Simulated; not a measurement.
# Se4GaCu, PBE with spin-orbit coupling: a self-consistent calculation at fixed positions

Program: an electronic-structure code (development build), plane waves with its own PAW datasets. The cell is a known structure type with other elements put in, at an estimated volume. It was generated, and needn't be a real material.

## Input

Lengths are in Å, energies in eV and positions fractional. Keys for the starting density, mixing and convergence are left out.

```yaml
crystal:
  lattice:
    - [0.0, 5.281659, 0.0]
    - [5.281659, 0.0, 0.0]
    - [2.640829, 2.640829, -4.958942]
  atoms:
    - { symbol: Se, position: [0.63705, 0.62495, 0.24778] }
    - { symbol: Se, position: [0.37505, 0.88483, 0.75222] }
    - { symbol: Se, position: [0.11517, 0.12727, 0.24778] }
    - { symbol: Se, position: [0.87273, 0.36295, 0.75222] }
    - { symbol: Ga, position: [0.75, 0.25, 0.5] }
    - { symbol: Cu, position: [0.5, 0.5, 0.0] }
kpoints:
  mp_grid: { grid: [4, 4, 4], shift: [0.0, 0.0, 0.5] }
magnetization:
  noncollinear: true
  spin_orbit: true
scf:
  occupations: { method: cold, width: 0.0359 }
hamiltonian:
  pseudopotentials: { kind: paw_fr }
  xc: pbe
basis:
  ecutwfc: 420
```

## Result

- Free energy: -32284.2703 eV per cell, -5380.7117 eV per atom (its zero depends on the PAW datasets)
- Energy extrapolated to zero smearing: -32284.2705 eV per cell
- Valence electrons: 96
- k-points at the start of the run: 12
- Spin: spinor wavefunctions, with every site's spin moment under 0.01 μB

Electrons near each atom are the smooth valence density's integral over a sphere (radii in Å: Se 1.40, Ga 1.40, Cu 1.40). The spheres may overlap, only waves up to 11 Å⁻¹ are summed, and the values aren't ionic charges.

| Atom | Electrons |
|---|---|
| Se 1 | 15.05 |
| Se 2 | 15.05 |
| Se 3 | 15.05 |
| Se 4 | 15.05 |
| Ga 5 | 12.96 |
| Cu 6 | 19.01 |

Long-wave Fourier components of the smooth valence density, as its integral over the cell times exp(-iG·r), in electrons:

| h k l | d, Å | Re | Im |
|---|---|---|---|
| 0 0 1 | 4.959 | 6.66 | 0.00 |
| 1 0 1 | 4.662 | -15.6 | -12.3 |
| 0 1 0 | 4.662 | -15.6 | -12.3 |
| 0 1 1 | 4.662 | -15.6 | 12.3 |
| 1 0 0 | 4.662 | -15.6 | 12.3 |
| 1 1 1 | 3.735 | 5.69 | 0.00 |
| 1 -1 0 | 3.735 | 5.69 | 0.00 |
| 1 1 0 | 2.983 | 23.5 | -43.1 |
| 1 1 2 | 2.983 | 23.5 | 43.1 |
| 1 -1 1 | 2.983 | 23.5 | -43.1 |
| 1 -1 -1 | 2.983 | 23.5 | 43.1 |
| 1 0 2 | 2.802 | -14.9 | 7.55 |
| 0 1 2 | 2.802 | -14.9 | -7.55 |
| 0 1 -1 | 2.802 | -14.9 | 7.55 |

This state isn't known to be the ground state.
